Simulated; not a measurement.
# Bi2Ag2K4, PBE: a self-consistent calculation at fixed positions

Program: an electronic-structure code (development build), plane waves with its own PAW datasets. The cell is strained, with displaced atoms. It was generated, and needn't be a real material.

## Input

Lengths are in Å, energies in eV and positions fractional. Keys for the starting density, mixing and convergence are left out.

```yaml
crystal:
  lattice:
    - [5.117017, 4.023263, 0.037138]
    - [5.208762, -4.138874, 0.016541]
    - [-0.032177, -0.015558, -6.281767]
  atoms:
    - { symbol: Bi, position: [0.22134, 0.790265, 0.776353] }
    - { symbol: Bi, position: [0.764147, 0.229317, 0.24393] }
    - { symbol: Ag, position: [0.508504, 0.497141, 0.004992] }
    - { symbol: Ag, position: [0.505401, 0.492535, 0.49868] }
    - { symbol: K, position: [0.678181, 0.977586, 0.752195] }
    - { symbol: K, position: [0.32567, 0.014074, 0.231948] }
    - { symbol: K, position: [0.978204, 0.695862, 0.262655] }
    - { symbol: K, position: [0.016938, 0.323483, 0.750188] }
kpoints:
  mp_grid: { grid: [3, 3, 3], shift: [0.5, 0.0, 0.5] }
magnetization:
  spin_polarized: false
scf:
  occupations: { method: fermi_dirac }
  lower_state_search: "off"
hamiltonian:
  pseudopotentials: { kind: paw }
  xc: pbe
basis:
  ecutwfc: 420
```

## Result

- Free energy: -46127.6545 eV per cell, -5765.9568 eV per atom (its zero depends on the PAW datasets)
- Energy extrapolated to zero smearing: -46127.6542 eV per cell
- Valence electrons: 104
- k-points at the start of the run: 14
- Spin: not polarised

Electrons near each atom are the smooth valence density's integral over a sphere (radii in Å: Bi 1.40, Ag 1.40, K 1.40). The spheres may overlap, only waves up to 11 Å⁻¹ are summed, and the values aren't ionic charges.

| Atom | Electrons |
|---|---|
| Bi 1 | 12.97 |
| Bi 2 | 13.04 |
| Ag 3 | 18.10 |
| Ag 4 | 18.02 |
| K 5 | 7.86 |
| K 6 | 7.86 |
| K 7 | 7.85 |
| K 8 | 7.85 |

Long-wave Fourier components of the smooth valence density, as the integral over the cell of the density times exp(-iG·r), in electrons:

| h k l | d, Å | Re | Im |
|---|---|---|---|
| 0 1 0 | 6.473 | -20.4 | -0.65 |
| 1 0 0 | 6.333 | -22.7 | 1.94 |
| 0 0 1 | 6.282 | 2.98 | -0.75 |
| 1 1 0 | 5.162 | 42.0 | -0.54 |
| 0 1 -1 | 4.513 | 12.6 | 0.08 |
| 0 1 1 | 4.502 | -9.57 | 2.45 |
| 1 0 -1 | 4.483 | -12.2 | -3.49 |
| 1 0 1 | 4.437 | 11.1 | 0.04 |
| 1 -1 0 | 4.080 | 2.46 | -4.54 |
| 1 1 -1 | 4.008 | 0.33 | -0.38 |
| 1 1 1 | 3.968 | 3.33 | -3.19 |
| 1 -1 -1 | 3.430 | 13.6 | -0.23 |
| 1 -1 1 | 3.414 | -17.3 | -0.75 |
| 0 2 0 | 3.236 | 13.9 | 5.12 |

This state isn't known to be the ground state.
